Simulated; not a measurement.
# OsO2Pb2Cl4, PBE: a self-consistent calculation at fixed positions

Program: an electronic-structure code (development build), plane waves with its own PAW datasets. The cell is a known structure type with other elements put in, at an estimated volume. It was generated, and needn't be a real material.

## Input

Lengths are in Å, energies in eV and positions fractional. Keys for the starting density, mixing and convergence are left out.

```yaml
crystal:
  lattice:
    - [-3.454577, 3.454577, 4.324398]
    - [3.454577, -3.454577, 4.324398]
    - [3.454577, 3.454577, -4.324398]
  atoms:
    - { symbol: Os, position: [0.0, 0.0, 0.0] }
    - { symbol: O, position: [0.212, 0.212, 0.0] }
    - { symbol: O, position: [0.788, 0.788, 0.0] }
    - { symbol: Pb, position: [0.75, 0.25, 0.5] }
    - { symbol: Pb, position: [0.25, 0.75, 0.5] }
    - { symbol: Cl, position: [0.23, 0.23, 0.46] }
    - { symbol: Cl, position: [0.23, 0.77, 0.0] }
    - { symbol: Cl, position: [0.77, 0.77, 0.54] }
    - { symbol: Cl, position: [0.77, 0.23, 0.0] }
kpoints:
  mp_grid: { grid: [4, 4, 4], shift: [0.0, 0.0, 0.0] }
magnetization:
  spin_polarized: false
scf:
  occupations: { method: fermi_dirac, width: 0.0699 }
  lower_state_search: "off"
hamiltonian:
  pseudopotentials: { kind: paw }
  xc: pbe
basis:
  ecutwfc: 420
```

## Result

- Free energy: -40650.1564 eV per cell, -4516.6840 eV per atom (its zero depends on the PAW datasets)
- Energy extrapolated to zero smearing: -40650.0917 eV per cell
- Valence electrons: 84
- k-points at the start of the run: 13
- Spin: not polarised

Electrons near each atom are the smooth valence density's integral over a sphere (radii in Å: Os 1.40, O 0.95, Pb 1.40, Cl 1.28). The spheres may overlap, only waves up to 11 Å⁻¹ are summed, and the values aren't ionic charges.

| Atom | Electrons |
|---|---|
| Os 1 | 15.91 |
| O 2 | 5.60 |
| O 3 | 5.60 |
| Pb 4 | 11.69 |
| Pb 5 | 11.69 |
| Cl 6 | 6.32 |
| Cl 7 | 6.32 |
| Cl 8 | 6.32 |
| Cl 9 | 6.32 |

Long-wave Fourier components of the smooth valence density, as its integral over the cell times exp(-iG·r), in electrons:

| h k l | d, Å | Re | Im |
|---|---|---|---|
| 0 1 0 | 5.398 | 18.4 | 0.00 |
| 0 1 -1 | 5.398 | 18.4 | 0.00 |
| 1 0 0 | 5.398 | 18.4 | 0.00 |
| 1 0 -1 | 5.398 | 18.4 | 0.00 |
| 0 0 1 | 4.886 | 2.85 | 0.00 |
| 1 -1 0 | 4.886 | 2.85 | 0.00 |
| 1 1 -1 | 4.324 | 2.81 | 0.00 |
| 1 -1 1 | 3.455 | 20.6 | 0.00 |
| 1 -1 -1 | 3.455 | 20.6 | 0.00 |
| 0 2 -1 | 3.238 | 17.4 | 0.00 |
| 1 1 0 | 3.238 | 17.4 | 0.00 |
| 1 1 -2 | 3.238 | 17.4 | 0.00 |
| 2 0 -1 | 3.238 | 17.4 | 0.00 |
| 0 1 1 | 2.910 | 9.05 | 0.00 |

This state isn't known to be the ground state.
